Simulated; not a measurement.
# Nb2P2S2, PBE: a self-consistent calculation at fixed positions

Program: an electronic-structure code (development build), plane waves with its own PAW datasets. The cell is strained, with displaced atoms. It was generated, and needn't be a real material.

## Input

Lengths are in Å, energies in eV and positions fractional. Keys for the starting density, mixing and convergence are left out.

```yaml
crystal:
  lattice:
    - [0.015992, 0.023252, 4.705842]
    - [3.433143, -0.002628, 0.011636]
    - [1.704036, 5.832015, -2.317872]
  atoms:
    - { symbol: Nb, position: [0.611334, 0.921352, 0.224495] }
    - { symbol: Nb, position: [0.385671, 0.100347, 0.74234] }
    - { symbol: P, position: [0.244066, 0.469682, 0.021404] }
    - { symbol: P, position: [0.759166, 0.479294, 0.003322] }
    - { symbol: S, position: [0.217539, 0.781926, 0.407392] }
    - { symbol: S, position: [0.774817, 0.241208, 0.587397] }
kpoints:
  mp_grid: { grid: [4, 6, 3], shift: [0.0, 0.5, 0.0] }
magnetization:
  spin_polarized: false
scf:
  occupations: { method: fermi_dirac }
  lower_state_search: "off"
hamiltonian:
  pseudopotentials: { kind: paw }
  xc: pbe
basis:
  ecutwfc: 420
```

## Result

- Free energy: -12424.1741 eV per cell, -2070.6957 eV per atom (its zero depends on the PAW datasets)
- Energy extrapolated to zero smearing: -12424.1298 eV per cell
- Valence electrons: 48
- k-points at the start of the run: 36
- Spin: not polarised

Electrons near each atom are the smooth valence density's integral over a sphere (radii in Å: Nb 1.40, P 1.39, S 1.32). The spheres may overlap, only waves up to 11 Å⁻¹ are summed, and the values aren't ionic charges.

| Atom | Electrons |
|---|---|
| Nb 1 | 11.72 |
| Nb 2 | 11.49 |
| P 3 | 5.03 |
| P 4 | 5.09 |
| S 5 | 5.47 |
| S 6 | 5.47 |

Long-wave Fourier components of the smooth valence density, as its integral over the cell times exp(-iG·r), in electrons:

| h k l | d, Å | Re | Im |
|---|---|---|---|
| 0 0 1 | 5.845 | 0.66 | -0.60 |
| 1 0 0 | 4.380 | -12.5 | -0.07 |
| 1 0 -1 | 4.350 | -9.16 | 1.26 |
| 0 1 0 | 3.295 | 9.20 | -1.60 |
| 0 1 1 | 3.292 | 6.95 | -0.23 |
| 1 0 1 | 3.016 | 4.36 | 0.83 |
| 1 0 -2 | 2.987 | 5.12 | -1.75 |
| 0 0 2 | 2.922 | -7.27 | -3.21 |
| 1 1 0 | 2.782 | -7.91 | 0.51 |
| 1 -1 -1 | 2.764 | -7.78 | 0.66 |
| 0 1 -1 | 2.578 | -9.89 | 0.61 |
| 0 1 2 | 2.574 | -14.1 | -1.15 |
| 1 1 1 | 2.517 | -2.07 | 0.16 |
| 1 1 -1 | 2.508 | -5.53 | 0.50 |

This state isn't known to be the ground state.
